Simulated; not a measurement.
# Ir3Tl3FeO3La, r2SCAN: a self-consistent calculation at fixed positions

Program: an electronic-structure code (development build), plane waves with its own PAW datasets. The cell is a stack of two films. It was generated, and needn't be a real material.

## Input

Lengths are in Å, energies in eV and positions fractional. Keys for the starting density, mixing and convergence are left out.

```yaml
crystal:
  lattice:
    - [3.732373, -0.000213, 0.000142]
    - [0.000255, -4.463267, -0.000464]
    - [0.000465, 0.001271, 12.233331]
  atoms:
    - { symbol: Ir, position: [0.19844, 0.649439, 0.106001] }
    - { symbol: Ir, position: [0.159975, 0.118287, 0.34132] }
    - { symbol: Ir, position: [0.194823, 0.656683, 0.553723] }
    - { symbol: Tl, position: [0.682039, 0.13103, 0.101958] }
    - { symbol: Tl, position: [0.701884, 0.641045, 0.316031] }
    - { symbol: Tl, position: [0.691404, 0.201914, 0.525969] }
    - { symbol: Fe, position: [0.196116, 0.246063, 0.745583] }
    - { symbol: O, position: [0.696963, 0.278209, 0.761544] }
    - { symbol: O, position: [0.128915, 0.262252, 0.911632] }
    - { symbol: O, position: [0.202428, 0.75447, 0.768925] }
    - { symbol: La, position: [0.62813, 0.74533, 0.909519] }
kpoints:
  mp_grid: { grid: [5, 4, 2], shift: [0.5, 0.0, 0.5] }
magnetization:
  spin_polarized: false
scf:
  occupations: { method: fermi_dirac, width: 0.0496 }
  lower_state_search: "off"
hamiltonian:
  pseudopotentials: { kind: paw }
  xc: r2scan
basis:
  ecutwfc: 500
```

## Result

- Free energy: -82671.9044 eV per cell, -7515.6277 eV per atom (its zero depends on the PAW datasets)
- Energy extrapolated to zero smearing: -82671.8588 eV per cell
- Valence electrons: 135
- k-points at the start of the run: 20
- Spin: not polarised

Electrons near each atom are the smooth valence density's integral over a sphere (radii in Å: Ir 1.40, Tl 1.40, Fe 1.40, O 0.95, La 1.40). The spheres may overlap, only waves up to 11 Å⁻¹ are summed, and the values aren't ionic charges.

| Atom | Electrons |
|---|---|
| Ir 1 | 15.80 |
| Ir 2 | 15.68 |
| Ir 3 | 15.57 |
| Tl 4 | 11.34 |
| Tl 5 | 11.28 |
| Tl 6 | 11.31 |
| Fe 7 | 15.88 |
| O 8 | 5.63 |
| O 9 | 5.52 |
| O 10 | 5.56 |
| La 11 | 8.18 |

Long-wave Fourier components of the smooth valence density, as its integral over the cell times exp(-iG·r), in electrons:

| h k l | d, Å | Re | Im |
|---|---|---|---|
| 0 0 1 | 12.233 | -4.47 | 0.71 |
| 0 0 2 | 6.117 | -4.44 | -2.16 |
| 0 1 0 | 4.463 | -3.19 | -7.85 |
| 0 1 -1 | 4.193 | -12.2 | 9.01 |
| 0 1 1 | 4.193 | 11.6 | 0.29 |
| 0 0 3 | 4.078 | -5.06 | -15.8 |
| 1 0 0 | 3.732 | 8.91 | -20.6 |
| 0 1 -2 | 3.606 | -10.6 | 3.92 |
| 0 1 2 | 3.605 | 5.41 | 20.0 |
| 1 0 1 | 3.570 | 7.16 | 3.67 |
| 1 0 -1 | 3.570 | -13.6 | 1.02 |
| 1 0 2 | 3.186 | -8.53 | 9.78 |
| 1 0 -2 | 3.186 | 0.19 | 6.00 |
| 0 0 4 | 3.058 | -0.06 | -32.8 |

This state isn't known to be the ground state.
